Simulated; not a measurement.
# Ru2Re8Ni2, a composed functional: a self-consistent calculation at fixed positions

Program: an electronic-structure code (development build), plane waves with its own PAW datasets. The cell is a known structure type with other elements put in, at an estimated volume. It was generated, and needn't be a real material.

## Input

Lengths are in Å, energies in eV and positions fractional. Keys for the starting density, mixing and convergence are left out.

```yaml
crystal:
  lattice:
    - [0.0, 5.70435, 0.0]
    - [5.70435, 0.0, 0.0]
    - [2.852175, 2.852175, -4.72657]
  atoms:
    - { symbol: Ru, position: [0.25, 0.25, 0.5] }
    - { symbol: Ru, position: [0.75, 0.75, 0.5] }
    - { symbol: Re, position: [0.70555, 0.51527, 0.27918] }
    - { symbol: Re, position: [0.51527, 0.01527, 0.27918] }
    - { symbol: Re, position: [0.01527, 0.20555, 0.27918] }
    - { symbol: Re, position: [0.20555, 0.70555, 0.27918] }
    - { symbol: Re, position: [0.79445, 0.29445, 0.72082] }
    - { symbol: Re, position: [0.98473, 0.79445, 0.72082] }
    - { symbol: Re, position: [0.48473, 0.98473, 0.72082] }
    - { symbol: Re, position: [0.29445, 0.48473, 0.72082] }
    - { symbol: Ni, position: [0.0, 0.0, 0.0] }
    - { symbol: Ni, position: [0.5, 0.5, 0.0] }
kpoints:
  mp_grid: { grid: [4, 4, 4], shift: [0.0, 0.0, 0.0] }
magnetization:
  spin_polarized: false
scf:
  occupations: { method: fermi_dirac }
  lower_state_search: "off"
hamiltonian:
  pseudopotentials: { kind: paw }
  xc: { exchange: b88, correlation: pbe }
basis:
  ecutwfc: 420
```

## Result

- Free energy: -110725.4017 eV per cell, -9227.1168 eV per atom (its zero depends on the PAW datasets)
- Energy extrapolated to zero smearing: -110725.3200 eV per cell
- Valence electrons: 188
- k-points at the start of the run: 13
- Spin: not polarised

Electrons near each atom are the smooth valence density's integral over a sphere (radii in Å: Ru 1.40, Re 1.40, Ni 1.38). The spheres may overlap, only waves up to 11 Å⁻¹ are summed, and the values aren't ionic charges.

| Atom | Electrons |
|---|---|
| Ru 1 | 16.91 |
| Ru 2 | 16.91 |
| Re 3 | 14.35 |
| Re 4 | 14.35 |
| Re 5 | 14.35 |
| Re 6 | 14.35 |
| Re 7 | 14.35 |
| Re 8 | 14.35 |
| Re 9 | 14.35 |
| Re 10 | 14.35 |
| Ni 11 | 18.74 |
| Ni 12 | 18.74 |

Long-wave Fourier components of the smooth valence density, as its integral over the cell times exp(-iG·r), in electrons:

| h k l | d, Å | Re | Im |
|---|---|---|---|
| 0 0 1 | 4.727 | -10.8 | 0.00 |
| 1 1 1 | 4.034 | 27.5 | 0.00 |
| 1 -1 0 | 4.034 | 27.5 | 0.00 |
| 1 1 0 | 3.068 | 11.7 | 0.00 |
| 1 1 2 | 3.068 | 11.7 | 0.00 |
| 1 -1 1 | 3.068 | 11.7 | 0.00 |
| 1 -1 -1 | 3.068 | 11.7 | 0.00 |
| 0 2 1 | 2.852 | 22.2 | 0.00 |
| 2 0 1 | 2.852 | 22.2 | 0.00 |
| 1 2 1 | 2.463 | 25.4 | 0.00 |
| 1 -2 0 | 2.463 | -25.4 | 0.00 |
| 1 -2 -1 | 2.463 | -25.4 | 0.00 |
| 2 1 1 | 2.463 | -25.4 | 0.00 |
| 2 -1 0 | 2.463 | 25.4 | 0.00 |

This state isn't known to be the ground state.
